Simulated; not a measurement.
# Ga4Sn4Rh4, RPBE: a self-consistent calculation at fixed positions

Program: an electronic-structure code (development build), plane waves with its own PAW datasets. The cell is disordered. It was generated, and needn't be a real material.

## Input

Lengths are in Å, energies in eV and positions fractional. Keys for the starting density, mixing and convergence are left out.

```yaml
crystal:
  lattice:
    - [6.1456, -1.354306, 0.422691]
    - [1.206293, 5.663599, -0.399325]
    - [-1.942232, -1.784277, 6.835142]
  atoms:
    - { symbol: Ga, position: [0.784041, 0.474465, 0.322391] }
    - { symbol: Ga, position: [0.563068, 0.866233, 0.419897] }
    - { symbol: Ga, position: [0.813053, 0.220694, 0.695042] }
    - { symbol: Ga, position: [0.249391, 0.7856, 0.658472] }
    - { symbol: Sn, position: [0.679515, 0.66739, 0.701208] }
    - { symbol: Sn, position: [0.405122, 0.251702, 0.32822] }
    - { symbol: Sn, position: [0.846558, 0.982156, 0.212006] }
    - { symbol: Sn, position: [0.547346, 0.198127, 0.952424] }
    - { symbol: Rh, position: [0.431106, 0.75613, 0.012796] }
    - { symbol: Rh, position: [0.236543, 0.324646, 0.684906] }
    - { symbol: Rh, position: [0.164151, 0.630891, 0.253101] }
    - { symbol: Rh, position: [0.101673, 0.128395, 0.97405] }
kpoints:
  mp_grid: { grid: [3, 4, 3], shift: [0.0, 0.0, 0.5] }
magnetization:
  spin_polarized: false
scf:
  occupations: { method: fermi_dirac }
  lower_state_search: "off"
hamiltonian:
  pseudopotentials: { kind: paw }
  xc: rpbe
basis:
  ecutwfc: 420
```

## Result

- Free energy: -64925.4805 eV per cell, -5410.4567 eV per atom (its zero depends on the PAW datasets)
- Energy extrapolated to zero smearing: -64925.3524 eV per cell
- Valence electrons: 176
- k-points at the start of the run: 19
- Spin: not polarised

Electrons near each atom are the smooth valence density's integral over a sphere (radii in Å: Ga 1.40, Sn 1.40, Rh 1.40). The spheres may overlap, only waves up to 11 Å⁻¹ are summed, and the values aren't ionic charges.

| Atom | Electrons |
|---|---|
| Ga 1 | 12.04 |
| Ga 2 | 12.13 |
| Ga 3 | 11.96 |
| Ga 4 | 11.88 |
| Sn 5 | 12.26 |
| Sn 6 | 12.27 |
| Sn 7 | 12.21 |
| Sn 8 | 12.28 |
| Rh 9 | 16.09 |
| Rh 10 | 16.00 |
| Rh 11 | 16.02 |
| Rh 12 | 16.03 |

Long-wave Fourier components of the smooth valence density, as its integral over the cell times exp(-iG·r), in electrons:

| h k l | d, Å | Re | Im |
|---|---|---|---|
| 0 0 1 | 6.758 | 3.19 | -2.70 |
| 1 0 0 | 6.228 | -15.9 | -11.0 |
| 0 1 0 | 5.410 | 4.33 | -2.82 |
| 0 1 -1 | 5.253 | 3.39 | -8.03 |
| 1 0 -1 | 4.989 | -4.67 | -7.10 |
| 1 0 1 | 4.256 | 7.32 | -10.6 |
| 1 -1 0 | 4.229 | -4.16 | 17.6 |
| 1 1 -1 | 4.133 | -6.59 | -9.32 |
| 1 1 0 | 3.953 | 1.72 | -7.83 |
| 1 -1 1 | 3.907 | -1.12 | 14.1 |
| 0 1 1 | 3.630 | 26.8 | -5.12 |
| 0 1 -2 | 3.490 | 13.9 | 0.13 |
| 0 0 2 | 3.379 | -21.9 | -2.09 |
| 1 -1 -1 | 3.331 | 12.4 | -5.37 |

This state isn't known to be the ground state.
